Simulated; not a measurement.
# YVO3, HSE06: a self-consistent calculation at fixed positions

Program: an electronic-structure code (development build), plane waves with its own PAW datasets. The cell is a known structure type with other elements put in, at an estimated volume. It was generated, and needn't be a real material.

## Input

Lengths are in Å, energies in eV and positions fractional. Keys for the starting density, mixing and convergence are left out.

```yaml
crystal:
  lattice:
    - [3.79162245, 0.0, 0.0]
    - [0.0, 3.79162245, 0.0]
    - [0.0, 0.0, 3.79162245]
  atoms:
    - { symbol: "Y", position: [0.0, 0.0, 0.0] }
    - { symbol: V, position: [0.5, 0.5, 0.5], spin: 2.0 }
    - { symbol: O, position: [0.5, 0.0, 0.5] }
    - { symbol: O, position: [0.0, 0.5, 0.5] }
    - { symbol: O, position: [0.5, 0.5, 0.0] }
kpoints:
  mp_grid: { grid: [5, 5, 5], shift: [0, 0, 0] }
magnetization:
  spin_polarized: true
scf:
  occupations: { method: fermi_dirac, width: 0.0303 }
hamiltonian:
  pseudopotentials: { kind: paw }
  xc: hse06
basis:
  ecutwfc: 420
```

## Result

- Free energy: -8470.6586 eV per cell, -1694.1317 eV per atom (its zero depends on the PAW datasets)
- Energy extrapolated to zero smearing: -8470.6584 eV per cell
- Valence electrons: 42
- k-points at the start of the run: 10
- Spin: collinear
- Total spin moment of the cell: about 2.0 μB

Electrons near each atom are the smooth valence density's integral over a sphere (radii in Å: Y 1.40, V 1.40, O 0.95). The spheres may overlap, only waves up to 11 Å⁻¹ are summed, and the values aren't ionic charges. The spin moments are the program's own, from other spheres that don't overlap.

| Atom | Electrons | Spin moment, μB |
|---|---|---|
| Y 1 | 8.56 | 0.03 |
| V 2 | 13.93 | 1.42 |
| O 3 | 5.83 | 0.02 |
| O 4 | 5.83 | 0.02 |
| O 5 | 5.83 | 0.02 |

Long-wave Fourier components of the smooth valence density, as the integral over the cell of the density times exp(-iG·r), in electrons:

| h k l | d, Å | Re | Im |
|---|---|---|---|
| 0 0 1 | 3.792 | -8.21 | 0.00 |
| 0 1 0 | 3.792 | -8.21 | 0.00 |
| 1 0 0 | 3.792 | -8.21 | 0.00 |
| 0 1 1 | 2.681 | 7.87 | 0.00 |
| 0 1 -1 | 2.681 | 7.98 | 0.00 |
| 1 0 1 | 2.681 | 7.87 | 0.00 |
| 1 0 -1 | 2.681 | 7.98 | 0.00 |
| 1 1 0 | 2.681 | 7.98 | 0.00 |
| 1 -1 0 | 2.681 | 7.87 | 0.00 |
| 1 1 1 | 2.189 | 7.37 | 0.00 |
| 1 1 -1 | 2.189 | 7.27 | 0.00 |
| 1 -1 1 | 2.189 | 7.37 | 0.00 |
| 1 -1 -1 | 2.189 | 7.37 | 0.00 |
| 0 0 2 | 1.896 | 16.3 | 0.00 |

This state isn't known to be the ground state. A hybrid can settle in a wrong state on a partly filled d or f shell, so these values are doubtful.
